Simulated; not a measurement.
# Y3Ga3Mg3, PBE: a self-consistent calculation at fixed positions

Program: an electronic-structure code (development build), plane waves with its own PAW datasets. The cell is strained, with displaced atoms. It was generated, and needn't be a real material.

## Input

Lengths are in Å, energies in eV and positions fractional. Keys for the starting density, mixing and convergence are left out.

```yaml
crystal:
  lattice:
    - [3.750018, 6.255799, 0.106571]
    - [-3.702222, 6.228204, -0.033034]
    - [0.084899, 0.02582, 4.651478]
  atoms:
    - { symbol: "Y", position: [0.561953, 0.425157, 0.502138] }
    - { symbol: "Y", position: [0.407535, 0.981662, 0.514669] }
    - { symbol: "Y", position: [0.977088, 0.571842, 0.514941] }
    - { symbol: Ga, position: [0.338354, 0.307709, 0.040508] }
    - { symbol: Ga, position: [0.709073, 0.652459, 0.981196] }
    - { symbol: Ga, position: [0.008972, 0.97061, 0.520389] }
    - { symbol: Mg, position: [0.253393, 0.744436, 0.986675] }
    - { symbol: Mg, position: [0.794322, 0.981211, 0.998028] }
    - { symbol: Mg, position: [0.982485, 0.254593, 0.990641] }
kpoints:
  mp_grid: { grid: [3, 3, 4], shift: [0.0, 0.0, 0.0] }
magnetization:
  spin_polarized: false
scf:
  occupations: { method: fermi_dirac }
  lower_state_search: "off"
hamiltonian:
  pseudopotentials: { kind: paw }
  xc: pbe
basis:
  ecutwfc: 420
```

## Result

- Free energy: -28670.0902 eV per cell, -3185.5656 eV per atom (its zero depends on the PAW datasets)
- Energy extrapolated to zero smearing: -28670.0334 eV per cell
- Valence electrons: 102
- k-points at the start of the run: 19
- Spin: not polarised

Electrons near each atom are the smooth valence density's integral over a sphere (radii in Å: Y 1.40, Ga 1.40, Mg 1.40). The spheres may overlap, only waves up to 11 Å⁻¹ are summed, and the values aren't ionic charges.

| Atom | Electrons |
|---|---|
| Y 1 | 8.75 |
| Y 2 | 8.77 |
| Y 3 | 8.86 |
| Ga 4 | 11.96 |
| Ga 5 | 12.11 |
| Ga 6 | 12.05 |
| Mg 7 | 8.94 |
| Mg 8 | 8.98 |
| Mg 9 | 9.00 |

Long-wave Fourier components of the smooth valence density, as its integral over the cell times exp(-iG·r), in electrons:

| h k l | d, Å | Re | Im |
|---|---|---|---|
| 1 0 0 | 6.417 | 6.89 | 1.14 |
| 0 1 0 | 6.376 | 1.79 | 2.75 |
| 1 1 0 | 6.242 | 1.54 | -0.41 |
| 0 0 1 | 4.649 | 12.8 | 2.79 |
| 1 0 1 | 3.834 | -5.75 | 5.64 |
| 0 1 -1 | 3.804 | -2.66 | -4.09 |
| 1 1 1 | 3.749 | -4.86 | 2.34 |
| 1 -1 0 | 3.724 | 16.7 | -4.11 |
| 0 1 1 | 3.711 | -10.9 | -1.01 |
| 1 1 -1 | 3.708 | -11.5 | -1.30 |
| 1 0 -1 | 3.699 | -0.59 | -0.13 |
| 2 1 0 | 3.644 | 13.1 | -5.58 |
| 1 2 0 | 3.622 | 16.4 | 7.81 |
| 2 0 0 | 3.208 | 2.07 | 11.4 |

This state isn't known to be the ground state.
